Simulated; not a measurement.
# SeFe, r2SCAN: a self-consistent calculation at fixed positions

Program: an electronic-structure code (development build), plane waves with its own PAW datasets. The cell is a known structure type with other elements put in, at an estimated volume. It was generated, and needn't be a real material.

## Input

Lengths are in Å, energies in eV and positions fractional. Keys for the starting density, mixing and convergence are left out.

```yaml
crystal:
  lattice:
    - [0.0, 2.618792, 2.618792]
    - [2.618792, 0.0, 2.618792]
    - [2.618792, 2.618792, 0.0]
  atoms:
    - { symbol: Se, position: [0.5, 0.5, 0.5] }
    - { symbol: Fe, position: [0.0, 0.0, 0.0] }
kpoints:
  mp_grid: { grid: [6, 6, 6], shift: [0.0, 0.0, 0.0] }
magnetization:
  spin_polarized: false
scf:
  occupations: { method: cold, width: 0.0761 }
  lower_state_search: "off"
hamiltonian:
  pseudopotentials: { kind: paw }
  xc: r2scan
basis:
  ecutwfc: 500
```

## Result

- Free energy: -9962.7796 eV per cell, -4981.3898 eV per atom (its zero depends on the PAW datasets)
- Energy extrapolated to zero smearing: -9962.7815 eV per cell
- Valence electrons: 32
- k-points at the start of the run: 16
- Spin: not polarised

Electrons near each atom are the smooth valence density's integral over a sphere (radii in Å: Se 1.40, Fe 1.40). The spheres may overlap, only waves up to 11 Å⁻¹ are summed, and the values aren't ionic charges.

| Atom | Electrons |
|---|---|
| Se 1 | 15.18 |
| Fe 2 | 15.34 |

Long-wave Fourier components of the smooth valence density, as the integral over the cell of the density times exp(-iG·r), in electrons:

| h k l | d, Å | Re | Im |
|---|---|---|---|
| 0 1 0 | 3.024 | 0.54 | 0.00 |
| 1 0 0 | 3.024 | 0.54 | 0.00 |
| 1 1 1 | 3.024 | 0.54 | 0.00 |
| 0 0 1 | 3.024 | 0.54 | 0.00 |
| 0 1 1 | 2.619 | 20.3 | 0.00 |
| 1 0 1 | 2.619 | 20.3 | 0.00 |
| 1 1 0 | 2.619 | 20.3 | 0.00 |
| 1 2 1 | 1.852 | 15.0 | 0.00 |
| 1 -1 0 | 1.852 | 15.0 | 0.00 |
| 2 1 1 | 1.852 | 15.0 | 0.00 |
| 0 1 -1 | 1.852 | 15.0 | 0.00 |
| 1 0 -1 | 1.852 | 15.0 | 0.00 |
| 1 1 2 | 1.852 | 15.0 | 0.00 |
| 0 2 1 | 1.579 | 0.48 | 0.00 |

This state isn't known to be the ground state. Spin polarisation was switched off, and a magnetic state may lie much lower.
